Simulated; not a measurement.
# CH4, r2SCAN: a self-consistent calculation at fixed positions

Program: an electronic-structure code (development build), plane waves with its own PAW datasets. The system is an isolated atom, molecule or cluster in a periodic box.

## Input

Lengths are in Å, energies in eV and positions fractional. Keys for the starting density, mixing and convergence are left out.

```yaml
crystal:
  lattice:
    - [13.266887, 0.0, 0.0]
    - [0.0, 13.095035, 0.0]
    - [0.0, 0.0, 13.19903]
  atoms:
    - { symbol: C, position: [0.499589692, 0.477987473, 0.487675915] }
    - { symbol: H, position: [0.564447107, 0.459562535, 0.437792091] }
    - { symbol: H, position: [0.490241054, 0.558731177, 0.489708579] }
    - { symbol: H, position: [0.435552893, 0.441268823, 0.454011193] }
    - { symbol: H, position: [0.512153275, 0.451154845, 0.562207909] }
kpoints:
  mp_grid: { grid: [1, 1, 1], shift: [0.0, 0.0, 0.0] }
magnetization:
  spin_polarized: false
scf:
  occupations: { method: fixed }
  lower_state_search: "off"
hamiltonian:
  pseudopotentials: { kind: paw }
  xc: r2scan
basis:
  ecutwfc: 500
```

## Result

- Free energy: -316.6500 eV per cell, -63.3300 eV per atom (its zero depends on the PAW datasets)
- Valence electrons: 8
- k-points at the start of the run: 1
- Spin: not polarised

Electrons near each atom are the smooth valence density's integral over a sphere (radii in Å: C 1.06, H 0.66). The spheres may overlap, only waves up to 11 Å⁻¹ are summed, and the values aren't ionic charges.

| Atom | Electrons |
|---|---|
| C 1 | 4.67 |
| H 2 | 0.85 |
| H 3 | 0.91 |
| H 4 | 0.90 |
| H 5 | 0.92 |

Long-wave Fourier components of the smooth valence density, as its integral over the cell times exp(-iG·r), in electrons:

| h k l | d, Å | Re | Im |
|---|---|---|---|
| 1 0 0 | 13.267 | -7.65 | 0.01 |
| 0 0 1 | 13.199 | -7.61 | -0.64 |
| 0 1 0 | 13.095 | -7.56 | -1.08 |
| 1 0 1 | 9.357 | 7.28 | 0.59 |
| 1 0 -1 | 9.357 | 7.27 | -0.57 |
| 1 1 0 | 9.320 | 7.23 | 0.99 |
| 1 -1 0 | 9.320 | 7.23 | -1.02 |
| 0 1 1 | 9.296 | 7.10 | 1.61 |
| 0 1 -1 | 9.296 | 7.29 | 0.39 |
| 1 1 1 | 7.613 | -6.81 | -1.48 |
| 1 1 -1 | 7.613 | -6.95 | -0.39 |
| 1 -1 1 | 7.613 | -6.97 | 0.38 |
| 1 -1 -1 | 7.613 | -6.80 | 1.49 |
| 2 0 0 | 6.633 | 6.68 | -0.01 |

This state isn't known to be the ground state.
